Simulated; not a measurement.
# Sr2Ti2O4, PBE with spin-orbit coupling: a self-consistent calculation at fixed positions

Program: an electronic-structure code (development build), plane waves with its own PAW datasets. The cell is a known structure type with other elements put in, at an estimated volume. It was generated, and needn't be a real material.

## Input

Lengths are in Å, energies in eV and positions fractional. Keys for the starting density, mixing and convergence are left out.

```yaml
crystal:
  lattice:
    - [3.591181, 0.0, 0.0]
    - [1.79559, -8.222948, 0.0]
    - [0.0, 0.0, -3.949795]
  atoms:
    - { symbol: Sr, position: [0.3314, 0.3372, 0.75] }
    - { symbol: Sr, position: [0.6686, 0.6628, 0.25] }
    - { symbol: Ti, position: [0.061, 0.878, 0.75], spin: 1, spin_axis: [0.0, 0.0, -1.0] }
    - { symbol: Ti, position: [0.939, 0.122, 0.25], spin: 1, spin_axis: [0.0, 0.0, -1.0] }
    - { symbol: O, position: [0.945, 0.11, 0.75] }
    - { symbol: O, position: [0.055, 0.89, 0.25] }
    - { symbol: O, position: [0.178, 0.644, 0.75] }
    - { symbol: O, position: [0.822, 0.356, 0.25] }
kpoints:
  mp_grid: { grid: [5, 3, 5], shift: [0.5, 0.0, 0.0] }
magnetization:
  noncollinear: true
  spin_orbit: true
scf:
  occupations: { method: fermi_dirac }
hamiltonian:
  pseudopotentials: { kind: paw_fr }
  xc: pbe
basis:
  ecutwfc: 420
```

## Result

- Free energy: -14368.9782 eV per cell, -1796.1223 eV per atom (its zero depends on the PAW datasets)
- Energy extrapolated to zero smearing: -14368.9227 eV per cell
- Valence electrons: 68
- k-points at the start of the run: 24
- Spin: spinor wavefunctions, with every site's spin moment under 0.01 μB

Electrons near each atom are the smooth valence density's integral over a sphere (radii in Å: Sr 1.40, Ti 1.40, O 0.95). The spheres may overlap, only waves up to 11 Å⁻¹ are summed, and the values aren't ionic charges.

| Atom | Electrons |
|---|---|
| Sr 1 | 8.16 |
| Sr 2 | 8.16 |
| Ti 3 | 11.78 |
| Ti 4 | 11.78 |
| O 5 | 5.81 |
| O 6 | 5.81 |
| O 7 | 5.69 |
| O 8 | 5.69 |

Long-wave Fourier components of the smooth valence density, as its integral over the cell times exp(-iG·r), in electrons:

| h k l | d, Å | Re | Im |
|---|---|---|---|
| 0 1 0 | 8.223 | 8.57 | 0.00 |
| 0 2 0 | 4.112 | -5.73 | 0.00 |
| 0 1 1 | 3.560 | -3.53 | 0.00 |
| 0 1 -1 | 3.560 | 3.53 | 0.00 |
| 1 0 0 | 3.509 | 22.9 | 0.00 |
| 1 1 0 | 3.509 | 22.9 | 0.00 |
| 1 2 0 | 3.004 | 10.9 | 0.00 |
| 1 -1 0 | 3.004 | 10.9 | 0.00 |
| 0 2 1 | 2.848 | -4.77 | 0.00 |
| 0 2 -1 | 2.848 | 4.77 | 0.00 |
| 0 3 0 | 2.741 | 2.84 | 0.00 |
| 1 0 1 | 2.623 | 16.3 | 0.00 |
| 1 0 -1 | 2.623 | -16.3 | 0.00 |
| 1 1 1 | 2.623 | -16.3 | 0.00 |

This state isn't known to be the ground state.
